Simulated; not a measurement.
# S8Tl4Au2P2, PBE: a self-consistent calculation at fixed positions

Program: an electronic-structure code (development build), plane waves with its own PAW datasets. The cell is disordered. It was generated, and needn't be a real material.

## Input

Lengths are in Å, energies in eV and positions fractional. Keys for the starting density, mixing and convergence are left out.

```yaml
crystal:
  lattice:
    - [6.894843, 1.069922, 0.124865]
    - [-2.016753, 8.206078, 0.292705]
    - [-0.868824, 2.180542, 7.139791]
  atoms:
    - { symbol: S, position: [0.381641, 0.852368, 0.389364] }
    - { symbol: S, position: [0.528967, 0.129184, 0.936573] }
    - { symbol: S, position: [0.954425, 0.673338, 0.135608] }
    - { symbol: S, position: [0.161723, 0.981476, 0.99699] }
    - { symbol: Tl, position: [0.523522, 0.606017, 0.214274] }
    - { symbol: Tl, position: [0.845678, 0.367999, 0.017373] }
    - { symbol: S, position: [0.129559, 0.588409, 0.593219] }
    - { symbol: S, position: [0.410723, 0.374812, 0.609828] }
    - { symbol: Au, position: [0.20847, 0.171962, 0.361084] }
    - { symbol: Au, position: [0.822296, 0.960638, 0.228832] }
    - { symbol: P, position: [0.036136, 0.24208, 0.684369] }
    - { symbol: P, position: [0.275218, 0.37271, 0.950392] }
    - { symbol: Tl, position: [0.711328, 0.654414, 0.615734] }
    - { symbol: Tl, position: [0.675672, 0.19402, 0.453826] }
    - { symbol: S, position: [0.693438, 0.874632, 0.860319] }
    - { symbol: S, position: [0.241802, 0.719223, 0.876778] }
kpoints:
  mp_grid: { grid: [3, 3, 3], shift: [0.5, 0.0, 0.0] }
magnetization:
  spin_polarized: false
scf:
  occupations: { method: fermi_dirac }
  lower_state_search: "off"
hamiltonian:
  pseudopotentials: { kind: paw }
  xc: pbe
basis:
  ecutwfc: 420
```

## Result

- Free energy: -80793.3016 eV per cell, -5049.5814 eV per atom (its zero depends on the PAW datasets)
- Energy extrapolated to zero smearing: -80793.1142 eV per cell
- Valence electrons: 148
- k-points at the start of the run: 14
- Spin: not polarised

Electrons near each atom are the smooth valence density's integral over a sphere (radii in Å: S 1.32, Tl 1.40, Au 1.40, P 1.39). The spheres may overlap, only waves up to 11 Å⁻¹ are summed, and the values aren't ionic charges.

| Atom | Electrons |
|---|---|
| S 1 | 4.94 |
| S 2 | 4.92 |
| S 3 | 4.94 |
| S 4 | 4.86 |
| Tl 5 | 11.16 |
| Tl 6 | 11.17 |
| S 7 | 4.93 |
| S 8 | 5.01 |
| Au 9 | 17.55 |
| Au 10 | 17.57 |
| P 11 | 3.87 |
| P 12 | 3.89 |
| Tl 13 | 11.16 |
| Tl 14 | 11.14 |
| S 15 | 4.95 |
| S 16 | 4.89 |

Long-wave Fourier components of the smooth valence density, as the integral over the cell of the density times exp(-iG·r), in electrons:

| h k l | d, Å | Re | Im |
|---|---|---|---|
| 0 1 0 | 7.924 | 7.23 | -7.40 |
| 0 0 1 | 7.060 | -4.10 | -24.8 |
| 1 0 0 | 6.950 | -0.80 | 13.6 |
| 0 1 1 | 6.474 | -6.12 | -11.3 |
| 1 -1 0 | 5.424 | 18.4 | 7.53 |
| 1 1 0 | 5.047 | -3.59 | -2.64 |
| 1 0 -1 | 5.016 | 4.81 | 8.63 |
| 1 -1 -1 | 4.944 | -19.1 | 18.5 |
| 1 0 1 | 4.893 | 13.4 | 2.78 |
| 0 1 -1 | 4.559 | 2.35 | 26.2 |
| 1 1 1 | 4.554 | 6.04 | -6.66 |
| 0 2 1 | 4.099 | 7.76 | 13.5 |
| 0 2 0 | 3.962 | -8.23 | -15.8 |
| 1 -1 1 | 3.858 | -3.75 | -14.8 |

This state isn't known to be the ground state.
